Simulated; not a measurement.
# VCo4, PBE: a self-consistent calculation at fixed positions

Program: an electronic-structure code (development build), plane waves with its own PAW datasets. The cell is a crystal's, with a point defect. It was generated, and needn't be a real material.

## Input

Lengths are in Å, energies in eV and positions fractional. Keys for the starting density, mixing and convergence are left out.

```yaml
crystal:
  lattice:
    - [2.321494, 4.031059, 0.027739]
    - [-2.364198, 4.055714, 0.027071]
    - [0.000528, 0.024995, 3.680823]
  atoms:
    - { symbol: V, position: [0.99693, 0.023256, 0.014616] }
    - { symbol: Co, position: [0.50182, 0.982674, 0.480328] }
    - { symbol: Co, position: [0.996281, 0.528048, 0.481535] }
    - { symbol: Co, position: [0.328803, 0.331101, 0.968781] }
    - { symbol: Co, position: [0.669222, 0.663997, 0.985649] }
kpoints:
  mp_grid: { grid: [5, 5, 5], shift: [0.5, 0.5, 0.0] }
magnetization:
  spin_polarized: false
scf:
  occupations: { method: fermi_dirac }
  lower_state_search: "off"
hamiltonian:
  pseudopotentials: { kind: paw }
  xc: pbe
basis:
  ecutwfc: 420
```

## Result

- Free energy: -23413.5951 eV per cell, -4682.7190 eV per atom (its zero depends on the PAW datasets)
- Energy extrapolated to zero smearing: -23413.3754 eV per cell
- Valence electrons: 81
- k-points at the start of the run: 63
- Spin: not polarised

Electrons near each atom are the smooth valence density's integral over a sphere (radii in Å: V 1.40, Co 1.39). The spheres may overlap, only waves up to 11 Å⁻¹ are summed, and the values aren't ionic charges.

| Atom | Electrons |
|---|---|
| V 1 | 11.83 |
| Co 2 | 17.03 |
| Co 3 | 17.07 |
| Co 4 | 16.89 |
| Co 5 | 16.99 |

Long-wave Fourier components of the smooth valence density, as its integral over the cell times exp(-iG·r), in electrons:

| h k l | d, Å | Re | Im |
|---|---|---|---|
| 0 1 0 | 4.073 | -4.38 | 2.38 |
| 1 1 0 | 4.043 | -33.2 | -0.81 |
| 1 0 0 | 4.036 | -3.84 | 0.61 |
| 0 0 1 | 3.681 | 9.25 | -0.25 |
| 1 1 1 | 2.740 | 17.8 | -1.72 |
| 0 1 1 | 2.740 | -2.89 | -7.03 |
| 1 0 1 | 2.729 | -2.47 | -2.43 |
| 0 1 -1 | 2.722 | -5.71 | -2.04 |
| 1 0 -1 | 2.710 | -4.80 | 2.03 |
| 1 1 -1 | 2.704 | 19.7 | -2.38 |
| 1 2 0 | 2.347 | 27.6 | -6.71 |
| 1 -1 0 | 2.343 | 6.79 | 0.03 |
| 2 1 0 | 2.326 | 28.0 | 2.16 |
| 0 2 0 | 2.036 | 14.3 | -3.18 |

This state isn't known to be the ground state.
